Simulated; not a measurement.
# SnLiMgPd, a composed functional: a self-consistent calculation at fixed positions

Program: an electronic-structure code (development build), plane waves with its own PAW datasets. The cell is strained, with displaced atoms. It was generated, and needn't be a real material.

## Input

Lengths are in Å, energies in eV and positions fractional. Keys for the starting density, mixing and convergence are left out.

```yaml
crystal:
  lattice:
    - [0.066821, 3.152209, 3.263171]
    - [3.163134, -0.045423, 3.375414]
    - [3.003702, 3.105021, 0.114009]
  atoms:
    - { symbol: Sn, position: [0.976051, 0.049027, 0.976801] }
    - { symbol: Li, position: [0.732694, 0.743905, 0.752968] }
    - { symbol: Mg, position: [0.519872, 0.503667, 0.488953] }
    - { symbol: Pd, position: [0.218716, 0.283398, 0.265109] }
kpoints:
  mp_grid: { grid: [3, 3, 3], shift: [0, 0, 0] }
magnetization:
  spin_polarized: false
scf:
  occupations: { method: fermi_dirac, width: 0.0287 }
hamiltonian:
  pseudopotentials: { kind: paw }
  xc:
    exchange: hjs_pbesol
    correlation: pbesol
    exx: { coeff: 0.206, omega: 0.242 }
basis:
  ecutwfc: 420
```

## Result

The hybrid ran on the mesh above. Its free energy and density were then corrected to a 5×5×5 mesh, by adding the change that a PBEsol run showed between the two meshes.

- Free energy: -15014.2111 eV per cell, -3753.5528 eV per atom (its zero depends on the PAW datasets)
- Valence electrons: 45
- k-points at the start of the run: 14
- Spin: not polarised

Electrons near each atom are the smooth valence density's integral over a sphere (radii in Å: Sn 1.40, Li 1.40, Mg 1.40, Pd 1.40). The spheres may overlap, only waves up to 11 Å⁻¹ are summed, and the values aren't ionic charges.

| Atom | Electrons |
|---|---|
| Sn 1 | 12.49 |
| Li 2 | 3.00 |
| Mg 3 | 9.16 |
| Pd 4 | 17.58 |

Long-wave Fourier components of the smooth valence density, as the integral over the cell of the density times exp(-iG·r), in electrons:

| h k l | d, Å | Re | Im |
|---|---|---|---|
| 0 1 0 | 3.761 | -1.49 | -14.0 |
| 1 1 1 | 3.686 | 3.60 | 11.8 |
| 1 0 0 | 3.587 | 4.07 | -8.55 |
| 0 0 1 | 3.513 | 0.36 | -10.2 |
| 1 1 0 | 3.256 | 1.53 | -2.60 |
| 1 0 1 | 3.150 | 1.39 | 0.66 |
| 0 1 1 | 3.043 | 2.14 | 2.52 |
| 1 2 1 | 2.307 | 22.1 | -5.10 |
| 2 1 1 | 2.267 | 22.3 | 0.74 |
| 0 1 -1 | 2.261 | 21.8 | -4.12 |
| 1 -1 0 | 2.222 | 20.7 | 5.46 |
| 1 1 2 | 2.157 | 21.2 | -0.78 |
| 1 0 -1 | 2.148 | 20.9 | 1.41 |
| 1 2 0 | 1.991 | 0.81 | 4.29 |

This state isn't known to be the ground state.
